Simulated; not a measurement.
# Tb6Ge6Co4, PBE: a self-consistent calculation at fixed positions

Program: an electronic-structure code (development build), plane waves with its own PAW datasets. The cell is a crystal's, with a point defect. It was generated, and needn't be a real material.

## Input

Lengths are in Å, energies in eV and positions fractional. Keys for the starting density, mixing and convergence are left out.

```yaml
crystal:
  lattice:
    - [4.29179, 0.005219, 0.003558]
    - [2.13954, -5.207336, -0.001571]
    - [-0.011556, -0.008936, -13.902443]
  atoms:
    - { symbol: Tb, position: [0.106699, 0.75603, 0.758765] }
    - { symbol: Tb, position: [0.863358, 0.227523, 0.249877] }
    - { symbol: Ge, position: [0.819148, 0.296572, 0.759143] }
    - { symbol: Ge, position: [0.155748, 0.742839, 0.255603] }
    - { symbol: Co, position: [0.13725, 0.719521, 0.97792] }
    - { symbol: Ge, position: [0.865703, 0.252586, 0.455759] }
    - { symbol: Ge, position: [0.97738, 0.233307, 0.023208] }
    - { symbol: Ge, position: [0.147453, 0.754649, 0.546068] }
    - { symbol: Tb, position: [0.455867, 0.120164, 0.894264] }
    - { symbol: Tb, position: [0.552645, 0.836636, 0.407725] }
    - { symbol: Tb, position: [0.580102, 0.779951, 0.108751] }
    - { symbol: Tb, position: [0.442343, 0.156631, 0.626948] }
    - { symbol: Ge, position: [0.732547, 0.576453, 0.891199] }
    - { symbol: Co, position: [0.202072, 0.396531, 0.402368] }
    - { symbol: Co, position: [0.314795, 0.382276, 0.101218] }
    - { symbol: Co, position: [0.752064, 0.610467, 0.596105] }
kpoints:
  mp_grid: { grid: [5, 4, 2], shift: [0.0, 0.0, 0.0] }
magnetization:
  spin_polarized: false
scf:
  occupations: { method: fermi_dirac }
  lower_state_search: "off"
hamiltonian:
  pseudopotentials: { kind: paw }
  xc: pbe
basis:
  ecutwfc: 420
```

## Result

- Free energy: -105912.4884 eV per cell, -6619.5305 eV per atom (its zero depends on the PAW datasets)
- Energy extrapolated to zero smearing: -105910.0890 eV per cell
- Valence electrons: 266
- k-points at the start of the run: 22
- Spin: not polarised

Electrons near each atom are the smooth valence density's integral over a sphere (radii in Å: Tb 1.40, Ge 1.40, Co 1.39). The spheres may overlap, only waves up to 11 Å⁻¹ are summed, and the values aren't ionic charges.

| Atom | Electrons |
|---|---|
| Tb 1 | 16.96 |
| Tb 2 | 16.97 |
| Ge 3 | 13.22 |
| Ge 4 | 13.07 |
| Co 5 | 16.60 |
| Ge 6 | 13.35 |
| Ge 7 | 13.22 |
| Ge 8 | 13.16 |
| Tb 9 | 17.05 |
| Tb 10 | 16.96 |
| Tb 11 | 16.98 |
| Tb 12 | 16.93 |
| Ge 13 | 13.27 |
| Co 14 | 16.84 |
| Co 15 | 16.67 |
| Co 16 | 16.70 |

Long-wave Fourier components of the smooth valence density, as its integral over the cell times exp(-iG·r), in electrons:

| h k l | d, Å | Re | Im |
|---|---|---|---|
| 0 0 1 | 13.902 | 2.29 | 1.83 |
| 0 0 2 | 6.951 | 22.2 | 0.57 |
| 0 1 0 | 5.210 | -17.5 | 4.47 |
| 0 1 1 | 4.881 | -6.70 | 1.78 |
| 0 1 -1 | 4.877 | 4.20 | -2.48 |
| 0 0 3 | 4.634 | 3.13 | -6.09 |
| 0 1 2 | 4.171 | -0.81 | 11.0 |
| 0 1 -2 | 4.166 | -13.9 | 1.74 |
| 1 0 0 | 3.972 | 11.0 | -5.99 |
| 1 1 0 | 3.965 | -5.94 | -3.10 |
| 1 0 -1 | 3.821 | 9.96 | -6.23 |
| 1 0 1 | 3.817 | -13.5 | -11.4 |
| 1 1 -1 | 3.814 | 12.8 | 9.54 |
| 1 1 1 | 3.812 | -0.85 | 0.20 |

This state isn't known to be the ground state.
